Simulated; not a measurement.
# Pb2V2O6, PBE +U: a self-consistent calculation at fixed positions

Program: an electronic-structure code (development build), plane waves with its own PAW datasets. The cell matches entry 4004041 of the Crystallography Open Database, at 1.011 times its volume per atom.

## Input

Lengths are in Å, energies in eV and positions fractional. Keys for the starting density, mixing and convergence are left out.

```yaml
crystal:
  lattice:
    - [3.81718905, 3.81718905, 0.0]
    - [3.81718905, -3.81718905, 0.0]
    - [0.0, 0.0, 4.66688293]
  atoms:
    - { symbol: Pb, position: [0.0, 0.0, 0.0] }
    - { symbol: Pb, position: [0.5, 0.5, 0.0] }
    - { symbol: V, position: [0.0, 0.5, 0.5677] }
    - { symbol: V, position: [0.5, 0.0, 0.5677] }
    - { symbol: O, position: [0.0, 0.5, 0.2087] }
    - { symbol: O, position: [0.5, 0.0, 0.2087] }
    - { symbol: O, position: [0.25, 0.25, 0.6919] }
    - { symbol: O, position: [0.75, 0.75, 0.6919] }
    - { symbol: O, position: [0.25, 0.75, 0.6919] }
    - { symbol: O, position: [0.75, 0.25, 0.6919] }
  symmetry: { detect: false, time_reversal: true }
kpoints:
  mp_grid: { grid: [4, 4, 4], shift: [0.5, 0.5, 0.5] }
magnetization:
  spin_polarized: true
scf:
  occupations: { method: fermi_dirac }
  lower_state_search: "off"
hamiltonian:
  pseudopotentials: { kind: paw }
  xc: pbe
  hubbard:
    projectors: all-electron-ortho-atomic
    sites: [{ species: V, l: d, u_eff: 1.47 }]
basis:
  ecutwfc: 420
```

## Result

- Free energy: -33043.6239 eV per cell, -3304.3624 eV per atom (its zero depends on the PAW datasets)
- Energy extrapolated to zero smearing: -33043.6228 eV per cell
- Valence electrons: 90
- k-points at the start of the run: 32
- Spin: collinear
- Total spin moment of the cell: about 0.0 μB

Electrons near each atom are the smooth valence density's integral over a sphere (radii in Å: Pb 1.40, V 1.40, O 0.95). The spheres may overlap, only waves up to 11 Å⁻¹ are summed, and the values aren't ionic charges. The spin moments are the program's own, from other spheres that don't overlap.

| Atom | Electrons | Spin moment, μB |
|---|---|---|
| Pb 1 | 11.93 | 0.00 |
| Pb 2 | 11.93 | 0.00 |
| V 3 | 13.32 | -0.70 |
| V 4 | 13.32 | 0.70 |
| O 5 | 5.68 | 0.07 |
| O 6 | 5.68 | -0.07 |
| O 7 | 5.70 | 0.00 |
| O 8 | 5.70 | 0.00 |
| O 9 | 5.70 | 0.00 |
| O 10 | 5.70 | 0.00 |

Long-wave Fourier components of the smooth valence density, as its integral over the cell times exp(-iG·r), in electrons:

| h k l | d, Å | Re | Im |
|---|---|---|---|
| 0 0 1 | 4.667 | -3.20 | 18.2 |
| 1 1 0 | 3.817 | -10.5 | 0.00 |
| 1 -1 0 | 3.817 | -10.5 | 0.00 |
| 1 1 1 | 2.955 | 27.3 | 1.84 |
| 1 1 -1 | 2.955 | 27.3 | -1.84 |
| 1 -1 1 | 2.955 | 27.3 | 1.84 |
| 1 -1 -1 | 2.955 | 27.3 | -1.84 |
| 0 2 0 | 2.699 | 20.0 | 0.00 |
| 2 0 0 | 2.699 | 20.0 | 0.00 |
| 0 2 1 | 2.337 | 5.87 | -15.4 |
| 0 2 -1 | 2.337 | 5.87 | 15.4 |
| 2 0 1 | 2.337 | 5.87 | -15.4 |
| 2 0 -1 | 2.337 | 5.87 | 15.4 |
| 0 0 2 | 2.333 | 2.65 | -23.7 |

This state isn't known to be the ground state.
